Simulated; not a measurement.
# ZnF6Sn, r2SCAN: a self-consistent calculation at fixed positions

Program: an electronic-structure code (development build), plane waves with its own PAW datasets. The cell is strained, with displaced atoms. It was generated, and needn't be a real material.

## Input

Lengths are in Å, energies in eV and positions fractional. Keys for the starting density, mixing and convergence are left out.

```yaml
crystal:
  lattice:
    - [5.069687, 0.004933, 0.00886]
    - [-2.530571, 4.424398, 0.015889]
    - [-2.525605, 1.493848, 4.506473]
  atoms:
    - { symbol: Zn, position: [0.541268, 0.484522, 0.51635] }
    - { symbol: F, position: [0.436557, 0.976782, 0.251892] }
    - { symbol: F, position: [0.059494, 0.23479, 0.211651] }
    - { symbol: F, position: [0.829733, 0.59301, 0.281054] }
    - { symbol: F, position: [0.577543, 0.042521, 0.69764] }
    - { symbol: F, position: [0.942936, 0.759238, 0.783551] }
    - { symbol: F, position: [0.182184, 0.395502, 0.781177] }
    - { symbol: Sn, position: [0.004438, 0.99151, 0.97116] }
kpoints:
  mp_grid: { grid: [4, 4, 4], shift: [0.0, 0.5, 0.0] }
magnetization:
  spin_polarized: false
scf:
  occupations: { method: fermi_dirac }
  lower_state_search: "off"
hamiltonian:
  pseudopotentials: { kind: paw }
  xc: r2scan
basis:
  ecutwfc: 500
```

## Result

- Free energy: -14223.7270 eV per cell, -1777.9659 eV per atom (its zero depends on the PAW datasets)
- Energy extrapolated to zero smearing: -14223.7270 eV per cell
- Valence electrons: 68
- k-points at the start of the run: 32
- Spin: not polarised

Electrons near each atom are the smooth valence density's integral over a sphere (radii in Å: Zn 1.40, F 0.96, Sn 1.40). The spheres may overlap, only waves up to 11 Å⁻¹ are summed, and the values aren't ionic charges.

| Atom | Electrons |
|---|---|
| Zn 1 | 10.80 |
| F 2 | 6.73 |
| F 3 | 6.73 |
| F 4 | 6.75 |
| F 5 | 6.75 |
| F 6 | 6.90 |
| F 7 | 6.85 |
| Sn 8 | 13.67 |

Long-wave Fourier components of the smooth valence density, as the integral over the cell of the density times exp(-iG·r), in electrons:

| h k l | d, Å | Re | Im |
|---|---|---|---|
| 0 0 1 | 4.504 | 1.15 | 2.40 |
| 1 0 0 | 4.196 | 6.70 | 2.33 |
| 0 1 0 | 4.195 | 3.48 | -1.56 |
| 1 -1 -1 | 4.182 | 7.75 | 1.09 |
| 0 1 1 | 3.718 | 13.9 | 0.58 |
| 1 -1 0 | 3.682 | 12.9 | -4.34 |
| 1 0 -1 | 3.676 | 20.8 | -6.55 |
| 1 0 1 | 2.690 | 19.4 | -4.13 |
| 1 -1 -2 | 2.680 | 13.1 | -6.99 |
| 0 1 -1 | 2.674 | 15.6 | 0.10 |
| 1 1 0 | 2.553 | -4.95 | -0.25 |
| 1 -2 -1 | 2.548 | 1.95 | -5.14 |
| 2 -1 -1 | 2.535 | 3.98 | -3.92 |
| 0 1 2 | 2.316 | -7.88 | -1.77 |

This state isn't known to be the ground state.
